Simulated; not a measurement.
# O4ClBi2Dy, r2SCAN: a self-consistent calculation at fixed positions

Program: an electronic-structure code (development build), plane waves with its own PAW datasets. The cell matches entry 1526497 of the Crystallography Open Database, at 1.014 times its volume per atom.

## Input

Lengths are in Å, energies in eV and positions fractional. Keys for the starting density, mixing and convergence are left out.

```yaml
crystal:
  lattice:
    - [3.873922, 0.0, 0.0]
    - [0.0, 3.873922, 0.0]
    - [0.0, 0.0, 8.935723]
  atoms:
    - { symbol: O, position: [0.5, 0.0, 0.842] }
    - { symbol: O, position: [0.0, 0.5, 0.842] }
    - { symbol: O, position: [0.5, 0.0, 0.158] }
    - { symbol: O, position: [0.0, 0.5, 0.158] }
    - { symbol: Cl, position: [0.0, 0.0, 0.5] }
    - { symbol: Bi, position: [0.5, 0.5, 0.7187] }
    - { symbol: Bi, position: [0.5, 0.5, 0.2813] }
    - { symbol: Dy, position: [0.0, 0.0, 0.0] }
kpoints:
  mp_grid: { grid: [5, 5, 2], shift: [0.0, 0.0, 0.0] }
magnetization:
  spin_polarized: false
scf:
  occupations: { method: fermi_dirac }
  lower_state_search: standard
hamiltonian:
  pseudopotentials: { kind: paw }
  xc: r2scan
basis:
  ecutwfc: 500
```

## Result

- Free energy: -38800.2195 eV per cell, -4850.0274 eV per atom (its zero depends on the PAW datasets)
- Energy extrapolated to zero smearing: -38800.0939 eV per cell
- Valence electrons: 81
- k-points at the start of the run: 26 (the crystal's symmetry wasn't imposed)
- Spin: not polarised

Electrons near each atom are the smooth valence density's integral over a sphere (radii in Å: O 0.95, Cl 1.28, Bi 1.40, Dy 1.40). The spheres may overlap, only waves up to 11 Å⁻¹ are summed, and the values aren't ionic charges.

| Atom | Electrons |
|---|---|
| O 1 | 5.73 |
| O 2 | 5.72 |
| O 3 | 5.73 |
| O 4 | 5.72 |
| Cl 5 | 6.21 |
| Bi 6 | 12.71 |
| Bi 7 | 12.71 |
| Dy 8 | 17.79 |

Long-wave Fourier components of the smooth valence density, as its integral over the cell times exp(-iG·r), in electrons:

| h k l | d, Å | Re | Im |
|---|---|---|---|
| 0 0 1 | 8.936 | 19.6 | 0.00 |
| 0 0 2 | 4.468 | -7.56 | 0.00 |
| 0 1 0 | 3.874 | -0.03 | 0.00 |
| 1 0 0 | 3.874 | -0.05 | 0.00 |
| 0 1 1 | 3.554 | 13.4 | 0.00 |
| 0 1 -1 | 3.554 | 13.4 | 0.00 |
| 1 0 1 | 3.554 | 13.4 | 0.00 |
| 1 0 -1 | 3.554 | 13.4 | 0.00 |
| 0 0 3 | 2.979 | -0.12 | 0.00 |
| 0 1 2 | 2.927 | 29.8 | 0.00 |
| 0 1 -2 | 2.927 | 29.8 | 0.00 |
| 1 0 2 | 2.927 | 29.8 | 0.00 |
| 1 0 -2 | 2.927 | 29.8 | 0.00 |
| 1 1 0 | 2.739 | 11.9 | 0.00 |

This state isn't known to be the ground state.
